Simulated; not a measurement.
# Cd2Tm2, PBE: a self-consistent calculation at fixed positions

Program: an electronic-structure code (development build), plane waves with its own PAW datasets. The cell matches entry 1524774 of the Crystallography Open Database, at 0.962 times its volume per atom.

## Input

Lengths are in Å, energies in eV and positions fractional. Keys for the starting density, mixing and convergence are left out.

```yaml
crystal:
  lattice:
    - [7.19544524, 0.0, 0.0]
    - [0.0, 3.59772262, 0.0]
    - [0.0, 0.0, 3.59772262]
  atoms:
    - { symbol: Cd, position: [0.0, 0.0, 0.0] }
    - { symbol: Cd, position: [0.5, 0.0, 0.0] }
    - { symbol: Tm, position: [0.25, 0.5, 0.5], spin: 2.0 }
    - { symbol: Tm, position: [0.75, 0.5, 0.5], spin: -2.0 }
kpoints:
  mp_grid: { grid: [3, 5, 5], shift: [0.5, 0.5, 0.5] }
magnetization:
  spin_polarized: true
scf:
  occupations: { method: gaussian, width: 0.046 }
hamiltonian:
  pseudopotentials: { kind: paw }
  xc: pbe
basis:
  ecutwfc: 420
```

## Result

- Free energy: -42333.1030 eV per cell, -10583.2758 eV per atom (its zero depends on the PAW datasets)
- Energy extrapolated to zero smearing: -42333.0949 eV per cell
- Valence electrons: 86
- k-points at the start of the run: 38 (the crystal's symmetry wasn't imposed)
- Spin: collinear
- Total spin moment of the cell: about 0.0 μB

Electrons near each atom are the smooth valence density's integral over a sphere (radii in Å: Cd 1.40, Tm 1.40). The spheres may overlap, only waves up to 11 Å⁻¹ are summed, and the values aren't ionic charges. The spin moments are the program's own, from other spheres that don't overlap.

| Atom | Electrons | Spin moment, μB |
|---|---|---|
| Cd 1 | 18.98 | 0.00 |
| Cd 2 | 18.98 | 0.00 |
| Tm 3 | 20.85 | 1.34 |
| Tm 4 | 20.85 | -1.34 |

Long-wave Fourier components of the smooth valence density, as its integral over the cell times exp(-iG·r), in electrons:

| h k l | d, Å | Re | Im |
|---|---|---|---|
| 0 0 1 | 3.598 | -4.52 | 0.00 |
| 0 1 0 | 3.598 | -4.50 | 0.00 |
| 2 0 0 | 3.598 | -4.51 | 0.00 |
| 0 1 1 | 2.544 | 52.0 | 0.00 |
| 0 1 -1 | 2.544 | 52.0 | 0.00 |
| 2 0 1 | 2.544 | 52.0 | 0.00 |
| 2 0 -1 | 2.544 | 52.0 | 0.00 |
| 2 1 0 | 2.544 | 52.0 | 0.00 |
| 2 -1 0 | 2.544 | 52.0 | 0.00 |
| 2 1 1 | 2.077 | -5.09 | 0.00 |
| 2 1 -1 | 2.077 | -5.09 | 0.00 |
| 2 -1 1 | 2.077 | -5.09 | 0.00 |
| 2 -1 -1 | 2.077 | -5.09 | 0.00 |
| 0 0 2 | 1.799 | 36.7 | 0.00 |

This state isn't known to be the ground state. An open f shell has many self-consistent states, and a run often ends in a higher one.
